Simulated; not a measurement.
# KNO3Ge, PBE: a self-consistent calculation at fixed positions

Program: an electronic-structure code (development build), plane waves with its own PAW datasets. The cell is a crystal's, with a point defect. It was generated, and needn't be a real material.

## Input

Lengths are in Å, energies in eV and positions fractional. Keys for the starting density, mixing and convergence are left out.

```yaml
crystal:
  lattice:
    - [2.891235, 1.632178, 3.146405]
    - [-3.068851, 1.68537, 3.27846]
    - [-0.042742, -3.225989, 3.164914]
  atoms:
    - { symbol: K, position: [0.001219, 0.987696, 0.032708] }
    - { symbol: "N", position: [0.392165, 0.433687, 0.38694] }
    - { symbol: O, position: [0.547507, 0.178181, 0.576185] }
    - { symbol: O, position: [0.563048, 0.546543, 0.159634] }
    - { symbol: O, position: [0.169434, 0.547141, 0.564555] }
    - { symbol: Ge, position: [0.618192, 0.607874, 0.592275] }
kpoints:
  mp_grid: { grid: [4, 4, 4], shift: [0.5, 0.5, 0.5] }
magnetization:
  spin_polarized: false
scf:
  occupations: { method: fermi_dirac }
  lower_state_search: "off"
hamiltonian:
  pseudopotentials: { kind: paw }
  xc: pbe
total_charge: -2
basis:
  ecutwfc: 420
```

## Result

- Free energy: -7894.7040 eV per cell, -1315.7840 eV per atom (its zero depends on the PAW datasets)
- Energy extrapolated to zero smearing: -7894.6642 eV per cell
- Valence electrons: 48
- k-points at the start of the run: 32
- Spin: not polarised

Electrons near each atom are the smooth valence density's integral over a sphere (radii in Å: K 1.40, N 1.02, O 0.95, Ge 1.40). The spheres may overlap, only waves up to 11 Å⁻¹ are summed, and the values aren't ionic charges.

| Atom | Electrons |
|---|---|
| K 1 | 7.97 |
| N 2 | 6.66 |
| O 3 | 5.77 |
| O 4 | 6.18 |
| O 5 | 6.08 |
| Ge 6 | 13.40 |

Long-wave Fourier components of the smooth valence density, as its integral over the cell times exp(-iG·r), in electrons:

| h k l | d, Å | Re | Im |
|---|---|---|---|
| 0 1 0 | 4.613 | -13.9 | 4.48 |
| 1 0 0 | 4.413 | -12.4 | 4.26 |
| 0 0 1 | 4.319 | -12.9 | 2.49 |
| 0 1 1 | 3.524 | 12.7 | -1.27 |
| 1 1 0 | 3.452 | 10.4 | -0.49 |
| 1 0 1 | 3.418 | 10.6 | -1.88 |
| 1 1 1 | 3.194 | 7.51 | -8.04 |
| 1 -1 0 | 2.977 | 15.7 | -0.88 |
| 0 1 -1 | 2.878 | 14.3 | -0.21 |
| 1 0 -1 | 2.836 | 14.1 | 0.28 |
| 1 -1 -1 | 2.457 | 1.36 | 2.87 |
| 1 -1 1 | 2.446 | 2.54 | -3.95 |
| 1 1 -1 | 2.377 | 3.80 | 1.27 |
| 0 2 0 | 2.306 | 10.6 | -12.3 |

This state isn't known to be the ground state.
